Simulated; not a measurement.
# La2Ni2O2SbP, PBEsol: a self-consistent calculation at fixed positions

Program: an electronic-structure code (development build), plane waves with its own PAW datasets. The cell is a crystal's, with a point defect. It was generated, and needn't be a real material.

## Input

Lengths are in Å, energies in eV and positions fractional. Keys for the starting density, mixing and convergence are left out.

```yaml
crystal:
  lattice:
    - [4.186461, -0.002364, 0.000428]
    - [-0.002364, 4.183356, 0.000189]
    - [0.000857, 0.000379, 8.377289]
  atoms:
    - { symbol: La, position: [0.260344, 0.255164, 0.14243] }
    - { symbol: La, position: [0.78512, 0.770407, 0.848519] }
    - { symbol: Ni, position: [0.790907, 0.203334, 0.504911] }
    - { symbol: Ni, position: [0.245062, 0.727088, 0.49035] }
    - { symbol: O, position: [0.743534, 0.249684, 0.038672] }
    - { symbol: O, position: [0.223567, 0.743844, 0.006813] }
    - { symbol: Sb, position: [0.237613, 0.19722, 0.627546] }
    - { symbol: P, position: [0.724334, 0.781023, 0.367821] }
kpoints:
  mp_grid: { grid: [4, 4, 2], shift: [0.0, 0.0, 0.0] }
magnetization:
  spin_polarized: false
scf:
  occupations: { method: fermi_dirac, width: 0.0125 }
  lower_state_search: "off"
hamiltonian:
  pseudopotentials: { kind: paw }
  xc: pbesol
total_charge: -1
basis:
  ecutwfc: 420
```

## Result

- Free energy: -32198.1579 eV per cell, -4024.7697 eV per atom (its zero depends on the PAW datasets)
- Energy extrapolated to zero smearing: -32198.1559 eV per cell
- Valence electrons: 91
- k-points at the start of the run: 20
- Spin: not polarised

Electrons near each atom are the smooth valence density's integral over a sphere (radii in Å: La 1.40, Ni 1.38, O 0.95, Sb 1.40, P 1.39). The spheres may overlap, only waves up to 11 Å⁻¹ are summed, and the values aren't ionic charges.

| Atom | Electrons |
|---|---|
| La 1 | 8.42 |
| La 2 | 8.31 |
| Ni 3 | 18.26 |
| Ni 4 | 18.05 |
| O 5 | 5.69 |
| O 6 | 5.69 |
| Sb 7 | 13.76 |
| P 8 | 4.75 |

Long-wave Fourier components of the smooth valence density, as its integral over the cell times exp(-iG·r), in electrons:

| h k l | d, Å | Re | Im |
|---|---|---|---|
| 0 0 1 | 8.377 | -24.3 | 4.82 |
| 0 0 2 | 4.189 | 36.6 | -10.5 |
| 1 0 0 | 4.186 | 6.45 | -8.75 |
| 0 1 0 | 4.183 | 6.91 | -7.19 |
| 1 0 1 | 3.745 | -3.06 | 7.81 |
| 1 0 -1 | 3.745 | -3.81 | 3.26 |
| 0 1 1 | 3.743 | -4.22 | 7.60 |
| 0 1 -1 | 3.743 | -5.35 | 1.41 |
| 1 0 2 | 2.961 | -9.50 | -1.13 |
| 1 -1 0 | 2.961 | -16.0 | 5.83 |
| 1 0 -2 | 2.961 | 18.0 | -1.03 |
| 0 1 2 | 2.960 | -20.1 | -1.81 |
| 0 1 -2 | 2.960 | 23.2 | 2.96 |
| 1 1 0 | 2.958 | 18.4 | 2.24 |

This state isn't known to be the ground state.
